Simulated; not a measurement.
# Nb2Rh2, r2SCAN with spin-orbit coupling: a self-consistent calculation at fixed positions

Program: an electronic-structure code (development build), plane waves with its own PAW datasets. The cell is strained, with displaced atoms. It was generated, and needn't be a real material.

## Input

Lengths are in Å, energies in eV and positions fractional. Keys for the starting density, mixing and convergence are left out.

```yaml
crystal:
  lattice:
    - [4.457283, -0.016578, -0.009855]
    - [-0.01034, 2.803313, 0.015976]
    - [-0.010506, 0.027307, 4.796895]
  atoms:
    - { symbol: Nb, position: [0.250719, 0.938834, 0.1719] }
    - { symbol: Nb, position: [0.763455, 0.977754, 0.810687] }
    - { symbol: Rh, position: [0.221046, 0.502777, 0.696847] }
    - { symbol: Rh, position: [0.734253, 0.546304, 0.309864] }
kpoints:
  mp_grid: { grid: [4, 6, 4], shift: [0.0, 0.0, 0.0] }
magnetization:
  noncollinear: true
  spin_orbit: true
scf:
  occupations: { method: gaussian, width: 0.2542 }
hamiltonian:
  pseudopotentials: { kind: paw_fr }
  xc: r2scan
basis:
  ecutwfc: 500
```

## Result

- Free energy: -21934.4789 eV per cell, -5483.6197 eV per atom (its zero depends on the PAW datasets)
- Energy extrapolated to zero smearing: -21934.4117 eV per cell
- Valence electrons: 60
- k-points at the start of the run: 52
- Spin: spinor wavefunctions, with every site's spin moment under 0.01 μB

Electrons near each atom are the smooth valence density's integral over a sphere (radii in Å: Nb 1.40, Rh 1.40). The spheres may overlap, only waves up to 11 Å⁻¹ are summed, and the values aren't ionic charges.

| Atom | Electrons |
|---|---|
| Nb 1 | 11.67 |
| Nb 2 | 11.68 |
| Rh 3 | 16.68 |
| Rh 4 | 16.64 |

Long-wave Fourier components of the smooth valence density, as its integral over the cell times exp(-iG·r), in electrons:

| h k l | d, Å | Re | Im |
|---|---|---|---|
| 0 0 1 | 4.797 | -1.41 | 0.65 |
| 1 0 0 | 4.457 | 1.89 | 0.13 |
| 1 0 -1 | 3.272 | -7.89 | -4.92 |
| 1 0 1 | 3.258 | 7.81 | 2.39 |
| 0 1 0 | 2.803 | -7.85 | 6.34 |
| 0 1 1 | 2.432 | 13.2 | 0.27 |
| 0 1 -1 | 2.408 | 6.67 | 0.16 |
| 0 0 2 | 2.398 | -19.5 | -0.16 |
| 1 -1 0 | 2.381 | 0.77 | 0.72 |
| 1 1 0 | 2.365 | -1.42 | 0.39 |
| 2 0 0 | 2.229 | -23.7 | -3.49 |
| 1 -1 -1 | 2.143 | 19.4 | 1.56 |
| 1 1 1 | 2.127 | -19.1 | -1.39 |
| 1 -1 1 | 2.123 | -20.9 | -1.90 |

This state isn't known to be the ground state.
